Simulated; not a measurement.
# Cs2Cl6N, a composed functional: a self-consistent calculation at fixed positions

Program: an electronic-structure code (development build), plane waves with its own PAW datasets. The cell is a known structure type with other elements put in, at an estimated volume. It was generated, and needn't be a real material.

## Input

Lengths are in Å, energies in eV and positions fractional. Keys for the starting density, mixing and convergence are left out.

```yaml
crystal:
  lattice:
    - [0.0, 5.035641, 5.035641]
    - [5.035641, 0.0, 5.035641]
    - [5.035641, 5.035641, 0.0]
  atoms:
    - { symbol: Cs, position: [0.25, 0.25, 0.25] }
    - { symbol: Cs, position: [0.75, 0.75, 0.75] }
    - { symbol: Cl, position: [0.7698, 0.2302, 0.2302] }
    - { symbol: Cl, position: [0.2302, 0.7698, 0.2302] }
    - { symbol: Cl, position: [0.2302, 0.7698, 0.7698] }
    - { symbol: Cl, position: [0.7698, 0.2302, 0.7698] }
    - { symbol: Cl, position: [0.2302, 0.2302, 0.7698] }
    - { symbol: Cl, position: [0.7698, 0.7698, 0.2302] }
    - { symbol: "N", position: [0.0, 0.0, 0.0] }
kpoints:
  mp_grid: { grid: [2, 2, 2], shift: [0, 0, 0] }
magnetization:
  spin_polarized: false
scf:
  occupations: { method: fermi_dirac }
hamiltonian:
  pseudopotentials: { kind: paw }
  xc:
    exchange: pbe
    correlation: pbe
    exx: { coeff: 0.376, omega: 0.259 }
basis:
  ecutwfc: 420
```

## Result

The hybrid ran on the mesh above. Its free energy and density were then corrected to a 3×3×3 mesh, by adding the change that a PBE run showed between the two meshes.

- Free energy: -18223.1940 eV per cell, -2024.7993 eV per atom (its zero depends on the PAW datasets)
- Valence electrons: 65
- k-points at the start of the run: 3
- Spin: not polarised

Electrons near each atom are the smooth valence density's integral over a sphere (radii in Å: Cs 1.40, Cl 1.28, N 1.02). The spheres may overlap, only waves up to 11 Å⁻¹ are summed, and the values aren't ionic charges.

| Atom | Electrons |
|---|---|
| Cs 1 | 6.70 |
| Cs 2 | 6.70 |
| Cl 3 | 6.05 |
| Cl 4 | 6.05 |
| Cl 5 | 6.05 |
| Cl 6 | 6.05 |
| Cl 7 | 6.05 |
| Cl 8 | 6.05 |
| N 9 | 4.05 |

Long-wave Fourier components of the smooth valence density, as its integral over the cell times exp(-iG·r), in electrons:

| h k l | d, Å | Re | Im |
|---|---|---|---|
| 0 0 1 | 5.815 | 8.66 | 0.00 |
| 0 1 0 | 5.815 | 8.66 | 0.00 |
| 1 0 0 | 5.815 | 8.66 | 0.00 |
| 1 1 1 | 5.815 | 8.66 | 0.00 |
| 0 1 1 | 5.036 | 3.61 | 0.00 |
| 1 0 1 | 5.036 | 3.61 | 0.00 |
| 1 1 0 | 5.036 | 3.61 | 0.00 |
| 0 1 -1 | 3.561 | 3.31 | 0.00 |
| 1 0 -1 | 3.561 | 3.31 | 0.00 |
| 1 1 2 | 3.561 | 3.31 | 0.00 |
| 1 2 1 | 3.561 | 3.31 | 0.00 |
| 1 -1 0 | 3.561 | 3.31 | 0.00 |
| 2 1 1 | 3.561 | 3.31 | 0.00 |
| 0 1 2 | 3.037 | 2.18 | 0.00 |

This state isn't known to be the ground state.
